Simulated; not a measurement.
# LiBa2CoN6, r2SCAN: a self-consistent calculation at fixed positions

Program: an electronic-structure code (development build), plane waves with its own PAW datasets. The cell is a known structure type with other elements put in, at an estimated volume. It was generated, and needn't be a real material.

## Input

Lengths are in Å, energies in eV and positions fractional. Keys for the starting density, mixing and convergence are left out.

```yaml
crystal:
  lattice:
    - [0.0, 4.08513, 4.08513]
    - [4.08513, 0.0, 4.08513]
    - [4.08513, 4.08513, 0.0]
  atoms:
    - { symbol: Li, position: [0.5, 0.5, 0.5] }
    - { symbol: Ba, position: [0.25, 0.25, 0.25] }
    - { symbol: Ba, position: [0.75, 0.75, 0.75] }
    - { symbol: Co, position: [0.0, 0.0, 0.0] }
    - { symbol: "N", position: [0.767, 0.233, 0.233] }
    - { symbol: "N", position: [0.233, 0.767, 0.233] }
    - { symbol: "N", position: [0.233, 0.767, 0.767] }
    - { symbol: "N", position: [0.767, 0.233, 0.767] }
    - { symbol: "N", position: [0.233, 0.233, 0.767] }
    - { symbol: "N", position: [0.767, 0.767, 0.233] }
kpoints:
  mp_grid: { grid: [4, 4, 4], shift: [0.0, 0.0, 0.0] }
magnetization:
  spin_polarized: false
scf:
  occupations: { method: fermi_dirac }
  lower_state_search: "off"
hamiltonian:
  pseudopotentials: { kind: paw }
  xc: r2scan
basis:
  ecutwfc: 500
```

## Result

- Free energy: -19566.1547 eV per cell, -1956.6155 eV per atom (its zero depends on the PAW datasets)
- Energy extrapolated to zero smearing: -19565.9139 eV per cell
- Valence electrons: 70
- k-points at the start of the run: 8
- Spin: not polarised

Electrons near each atom are the smooth valence density's integral over a sphere (radii in Å: Li 1.40, Ba 1.40, Co 1.39, N 1.02). The spheres may overlap, only waves up to 11 Å⁻¹ are summed, and the values aren't ionic charges.

| Atom | Electrons |
|---|---|
| Li 1 | 3.18 |
| Ba 2 | 7.40 |
| Ba 3 | 7.40 |
| Co 4 | 18.15 |
| N 5 | 4.52 |
| N 6 | 4.52 |
| N 7 | 4.52 |
| N 8 | 4.52 |
| N 9 | 4.52 |
| N 10 | 4.52 |

Long-wave Fourier components of the smooth valence density, as its integral over the cell times exp(-iG·r), in electrons:

| h k l | d, Å | Re | Im |
|---|---|---|---|
| 0 0 1 | 4.717 | 15.0 | 0.00 |
| 0 1 0 | 4.717 | 15.0 | 0.00 |
| 1 0 0 | 4.717 | 15.0 | 0.00 |
| 1 1 1 | 4.717 | 15.0 | 0.00 |
| 0 1 1 | 4.085 | 13.8 | 0.00 |
| 1 0 1 | 4.085 | 13.8 | 0.00 |
| 1 1 0 | 4.085 | 13.8 | 0.00 |
| 0 1 -1 | 2.889 | 14.2 | 0.00 |
| 1 0 -1 | 2.889 | 14.2 | 0.00 |
| 1 1 2 | 2.889 | 14.2 | 0.00 |
| 1 -1 0 | 2.889 | 14.2 | 0.00 |
| 1 2 1 | 2.889 | 14.2 | 0.00 |
| 2 1 1 | 2.889 | 14.2 | 0.00 |
| 0 1 2 | 2.463 | 8.88 | 0.00 |

This state isn't known to be the ground state.
